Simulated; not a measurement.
# PbSr3O, r2SCAN: a self-consistent calculation at fixed positions

Program: an electronic-structure code (development build), plane waves with its own PAW datasets. The cell is strained, with displaced atoms. It was generated, and needn't be a real material.

## Input

Lengths are in Å, energies in eV and positions fractional. Keys for the starting density, mixing and convergence are left out.

```yaml
crystal:
  lattice:
    - [5.057285, -0.06496, 0.240591]
    - [-0.06496, 5.092055, -0.01347]
    - [0.240591, -0.01347, 5.226421]
  atoms:
    - { symbol: Pb, position: [0.497292, 0.507509, 0.471058] }
    - { symbol: Sr, position: [0.466525, 0.964028, 0.967658] }
    - { symbol: Sr, position: [0.028628, 0.490132, 0.941461] }
    - { symbol: Sr, position: [0.975255, 0.022298, 0.493763] }
    - { symbol: O, position: [0.005731, 0.958247, 0.008815] }
kpoints:
  mp_grid: { grid: [4, 4, 4], shift: [0.5, 0.5, 0.5] }
magnetization:
  spin_polarized: false
scf:
  occupations: { method: fermi_dirac, width: 0.0963 }
  lower_state_search: "off"
hamiltonian:
  pseudopotentials: { kind: paw }
  xc: r2scan
basis:
  ecutwfc: 500
```

## Result

- Free energy: -23159.8516 eV per cell, -4631.9703 eV per atom (its zero depends on the PAW datasets)
- Energy extrapolated to zero smearing: -23159.8514 eV per cell
- Valence electrons: 50
- k-points at the start of the run: 32
- Spin: not polarised

Electrons near each atom are the smooth valence density's integral over a sphere (radii in Å: Pb 1.40, Sr 1.40, O 0.95). The spheres may overlap, only waves up to 11 Å⁻¹ are summed, and the values aren't ionic charges.

| Atom | Electrons |
|---|---|
| Pb 1 | 12.20 |
| Sr 2 | 8.13 |
| Sr 3 | 8.11 |
| Sr 4 | 8.07 |
| O 5 | 5.68 |

Long-wave Fourier components of the smooth valence density, as the integral over the cell of the density times exp(-iG·r), in electrons:

| h k l | d, Å | Re | Im |
|---|---|---|---|
| 0 0 1 | 5.209 | 1.07 | 1.43 |
| 0 1 0 | 5.091 | 1.10 | 2.16 |
| 1 0 0 | 5.040 | 1.48 | -2.08 |
| 1 0 1 | 3.804 | 9.09 | -1.03 |
| 0 1 -1 | 3.647 | 8.41 | 2.39 |
| 0 1 1 | 3.635 | 8.37 | 2.82 |
| 1 -1 0 | 3.628 | 8.16 | 2.08 |
| 1 1 0 | 3.537 | 8.74 | -0.72 |
| 1 0 -1 | 3.464 | 7.32 | -4.73 |
| 1 -1 1 | 3.079 | -16.9 | -6.55 |
| 1 1 1 | 3.016 | -15.7 | -4.53 |
| 1 -1 -1 | 2.884 | -14.9 | 2.07 |
| 1 1 -1 | 2.844 | -14.9 | 3.81 |
| 0 0 2 | 2.604 | 20.3 | 6.15 |

This state isn't known to be the ground state.
